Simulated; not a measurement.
# Ni2Si2Yb, PBE: a self-consistent calculation at fixed positions

Program: an electronic-structure code (development build), plane waves with its own PAW datasets. The cell is strained, with displaced atoms. It was generated, and needn't be a real material.

## Input

Lengths are in Å, energies in eV and positions fractional. Keys for the starting density, mixing and convergence are left out.

```yaml
crystal:
  lattice:
    - [0.021692, 3.952412, 0.001079]
    - [3.946152, 0.021692, 0.00925]
    - [1.972641, 1.985737, -4.906635]
  atoms:
    - { symbol: Ni, position: [0.74809, 0.269586, 0.483222] }
    - { symbol: Ni, position: [0.254106, 0.747291, 0.487243] }
    - { symbol: Si, position: [0.369105, 0.359937, 0.254493] }
    - { symbol: Si, position: [0.642764, 0.593658, 0.766483] }
    - { symbol: Yb, position: [0.990554, 0.03801, 0.976211] }
kpoints:
  mp_grid: { grid: [5, 5, 4], shift: [0.0, 0.5, 0.5] }
magnetization:
  spin_polarized: false
scf:
  occupations: { method: fermi_dirac }
  lower_state_search: "off"
hamiltonian:
  pseudopotentials: { kind: paw }
  xc: pbe
basis:
  ecutwfc: 420
```

## Result

- Free energy: -26749.4610 eV per cell, -5349.8922 eV per atom (its zero depends on the PAW datasets)
- Energy extrapolated to zero smearing: -26749.3587 eV per cell
- Valence electrons: 68
- k-points at the start of the run: 50
- Spin: not polarised

Electrons near each atom are the smooth valence density's integral over a sphere (radii in Å: Ni 1.38, Si 1.40, Yb 1.40). The spheres may overlap, only waves up to 11 Å⁻¹ are summed, and the values aren't ionic charges.

| Atom | Electrons |
|---|---|
| Ni 1 | 17.89 |
| Ni 2 | 17.89 |
| Si 3 | 3.80 |
| Si 4 | 3.65 |
| Yb 5 | 22.10 |

Long-wave Fourier components of the smooth valence density, as its integral over the cell times exp(-iG·r), in electrons:

| h k l | d, Å | Re | Im |
|---|---|---|---|
| 0 0 1 | 4.912 | -11.7 | 0.03 |
| 0 1 0 | 3.667 | 13.1 | -4.61 |
| 1 0 0 | 3.667 | 15.4 | 1.19 |
| 1 0 1 | 3.666 | 16.1 | 4.17 |
| 0 1 1 | 3.656 | 17.5 | -1.78 |
| 1 1 1 | 2.808 | -8.85 | -1.27 |
| 1 -1 0 | 2.777 | -9.52 | 3.04 |
| 0 1 -1 | 2.526 | 16.2 | -5.68 |
| 1 0 -1 | 2.522 | 15.5 | -1.31 |
| 1 0 2 | 2.521 | 13.2 | 4.81 |
| 0 1 2 | 2.514 | 14.2 | 0.74 |
| 0 0 2 | 2.456 | 36.5 | 8.87 |
| 1 1 0 | 2.442 | 38.1 | -3.99 |
| 1 1 2 | 2.434 | 38.2 | 4.72 |

This state isn't known to be the ground state.
